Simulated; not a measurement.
# Pb2Se4O10, r2SCAN: a self-consistent calculation at fixed positions

Program: an electronic-structure code (development build), plane waves with its own PAW datasets. The cell is a known structure type with other elements put in, then strained and with its atoms displaced. It was generated, and needn't be a real material.

## Input

Lengths are in Å, energies in eV and positions fractional. Keys for the starting density, mixing and convergence are left out.

```yaml
crystal:
  lattice:
    - [4.158006, 5.866807, 0.003847]
    - [4.060679, -5.797812, 0.14602]
    - [2.927091, 0.091285, -5.58845]
  atoms:
    - { symbol: Pb, position: [0.592202, 0.417293, 0.749653] }
    - { symbol: Pb, position: [0.413393, 0.58522, 0.251619] }
    - { symbol: Se, position: [0.283746, 0.004968, 0.38068] }
    - { symbol: Se, position: [0.987007, 0.716399, 0.116061] }
    - { symbol: Se, position: [0.714971, 0.993038, 0.615078] }
    - { symbol: Se, position: [0.993474, 0.273897, 0.894485] }
    - { symbol: O, position: [0.467929, 0.916049, 0.277826] }
    - { symbol: O, position: [0.08083, 0.523277, 0.21698] }
    - { symbol: O, position: [0.526783, 0.083725, 0.723609] }
    - { symbol: O, position: [0.914976, 0.474338, 0.777151] }
    - { symbol: O, position: [0.405651, 0.273747, 0.181389] }
    - { symbol: O, position: [0.722446, 0.595995, 0.319028] }
    - { symbol: O, position: [0.595968, 0.723802, 0.822608] }
    - { symbol: O, position: [0.278699, 0.403405, 0.686633] }
    - { symbol: O, position: [0.080734, 0.911869, 0.250978] }
    - { symbol: O, position: [0.907446, 0.075812, 0.754352] }
kpoints:
  mp_grid: { grid: [3, 3, 3], shift: [0.5, 0.0, 0.0] }
magnetization:
  spin_polarized: false
scf:
  occupations: { method: fermi_dirac }
  lower_state_search: "off"
hamiltonian:
  pseudopotentials: { kind: paw }
  xc: r2scan
basis:
  ecutwfc: 500
```

## Result

- Free energy: -51426.9465 eV per cell, -3214.1842 eV per atom (its zero depends on the PAW datasets)
- Energy extrapolated to zero smearing: -51426.9460 eV per cell
- Valence electrons: 152
- k-points at the start of the run: 14
- Spin: not polarised

Electrons near each atom are the smooth valence density's integral over a sphere (radii in Å: Pb 1.40, Se 1.40, O 0.95). The spheres may overlap, only waves up to 11 Å⁻¹ are summed, and the values aren't ionic charges.

| Atom | Electrons |
|---|---|
| Pb 1 | 11.98 |
| Pb 2 | 11.95 |
| Se 3 | 16.13 |
| Se 4 | 16.00 |
| Se 5 | 15.99 |
| Se 6 | 15.66 |
| O 7 | 5.76 |
| O 8 | 5.65 |
| O 9 | 5.71 |
| O 10 | 5.67 |
| O 11 | 5.72 |
| O 12 | 5.74 |
| O 13 | 5.71 |
| O 14 | 5.64 |
| O 15 | 5.73 |
| O 16 | 5.72 |

Long-wave Fourier components of the smooth valence density, as its integral over the cell times exp(-iG·r), in electrons:

| h k l | d, Å | Re | Im |
|---|---|---|---|
| 1 0 0 | 6.229 | -0.64 | 2.36 |
| 0 1 0 | 6.207 | 0.24 | 0.45 |
| 1 -1 0 | 5.830 | 1.15 | -0.60 |
| 0 0 1 | 5.640 | 1.19 | -0.88 |
| 1 0 1 | 5.354 | -12.0 | 0.29 |
| 0 1 1 | 5.231 | 11.4 | -0.55 |
| 1 -1 1 | 4.104 | -30.2 | 0.28 |
| 1 1 1 | 4.007 | -0.23 | 0.58 |
| 1 -1 -1 | 4.005 | 30.3 | 0.79 |
| 1 1 0 | 3.675 | -6.63 | -0.45 |
| 0 1 -1 | 3.575 | -51.2 | -1.08 |
| 1 0 -1 | 3.546 | 53.8 | 1.58 |
| 2 -1 0 | 3.442 | -23.6 | -0.08 |
| 1 -2 0 | 3.431 | -24.2 | -0.16 |

This state isn't known to be the ground state.
